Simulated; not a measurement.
# Sn2S4N4C4, PBE: a self-consistent calculation at fixed positions

Program: an electronic-structure code (development build), plane waves with its own PAW datasets. The cell is a known structure type with other elements put in, then strained and with its atoms displaced. It was generated, and needn't be a real material.

## Input

Lengths are in Å, energies in eV and positions fractional. Keys for the starting density, mixing and convergence are left out.

```yaml
crystal:
  lattice:
    - [4.745302, 3.223104, 0.006291]
    - [4.733704, -3.206032, 0.006558]
    - [0.374345, 0.001028, -8.067459]
  atoms:
    - { symbol: Sn, position: [0.887031, 0.114763, 0.749214] }
    - { symbol: Sn, position: [0.108868, 0.8896, 0.252441] }
    - { symbol: S, position: [0.769759, 0.646641, 0.673608] }
    - { symbol: S, position: [0.349852, 0.235737, 0.829654] }
    - { symbol: S, position: [0.234526, 0.353529, 0.331418] }
    - { symbol: S, position: [0.644834, 0.766528, 0.170441] }
    - { symbol: "N", position: [0.282306, 0.832567, 0.553396] }
    - { symbol: "N", position: [0.169075, 0.71309, 0.948383] }
    - { symbol: "N", position: [0.718469, 0.173065, 0.448258] }
    - { symbol: "N", position: [0.830531, 0.282557, 0.050035] }
    - { symbol: C, position: [0.484587, 0.752042, 0.603255] }
    - { symbol: C, position: [0.250192, 0.513986, 0.902139] }
    - { symbol: C, position: [0.503054, 0.25537, 0.397307] }
    - { symbol: C, position: [0.750501, 0.486896, 0.097299] }
kpoints:
  mp_grid: { grid: [4, 4, 3], shift: [0.5, 0.5, 0.5] }
magnetization:
  spin_polarized: false
scf:
  occupations: { method: fermi_dirac }
  lower_state_search: "off"
hamiltonian:
  pseudopotentials: { kind: paw }
  xc: pbe
basis:
  ecutwfc: 420
```

## Result

- Free energy: -18193.1717 eV per cell, -1299.5123 eV per atom (its zero depends on the PAW datasets)
- Energy extrapolated to zero smearing: -18193.1717 eV per cell
- Valence electrons: 88
- k-points at the start of the run: 24
- Spin: not polarised

Electrons near each atom are the smooth valence density's integral over a sphere (radii in Å: Sn 1.40, S 1.32, N 1.02, C 1.06). The spheres may overlap, only waves up to 11 Å⁻¹ are summed, and the values aren't ionic charges.

| Atom | Electrons |
|---|---|
| Sn 1 | 11.90 |
| Sn 2 | 11.89 |
| S 3 | 5.65 |
| S 4 | 5.72 |
| S 5 | 5.84 |
| S 6 | 5.70 |
| N 7 | 5.34 |
| N 8 | 5.42 |
| N 9 | 5.18 |
| N 10 | 5.35 |
| C 11 | 4.90 |
| C 12 | 5.08 |
| C 13 | 4.81 |
| C 14 | 4.94 |

Long-wave Fourier components of the smooth valence density, as its integral over the cell times exp(-iG·r), in electrons:

| h k l | d, Å | Re | Im |
|---|---|---|---|
| 0 0 1 | 8.068 | -0.03 | 0.22 |
| 1 0 0 | 5.328 | 8.83 | -0.09 |
| 0 1 0 | 5.310 | 8.26 | -0.33 |
| 1 1 0 | 4.735 | 20.8 | 0.00 |
| 1 0 1 | 4.499 | 1.08 | 0.35 |
| 0 1 1 | 4.488 | -1.59 | -0.08 |
| 1 0 -1 | 4.395 | 13.3 | 0.26 |
| 0 1 -1 | 4.385 | -13.8 | 0.26 |
| 1 1 1 | 4.166 | 0.08 | -0.03 |
| 0 0 2 | 4.034 | -11.4 | 0.36 |
| 1 1 -1 | 4.005 | -0.54 | 0.11 |
| 1 0 2 | 3.256 | 1.56 | -0.09 |
| 0 1 2 | 3.252 | 1.02 | -0.33 |
| 1 -1 0 | 3.215 | -2.80 | 0.08 |

This state isn't known to be the ground state.
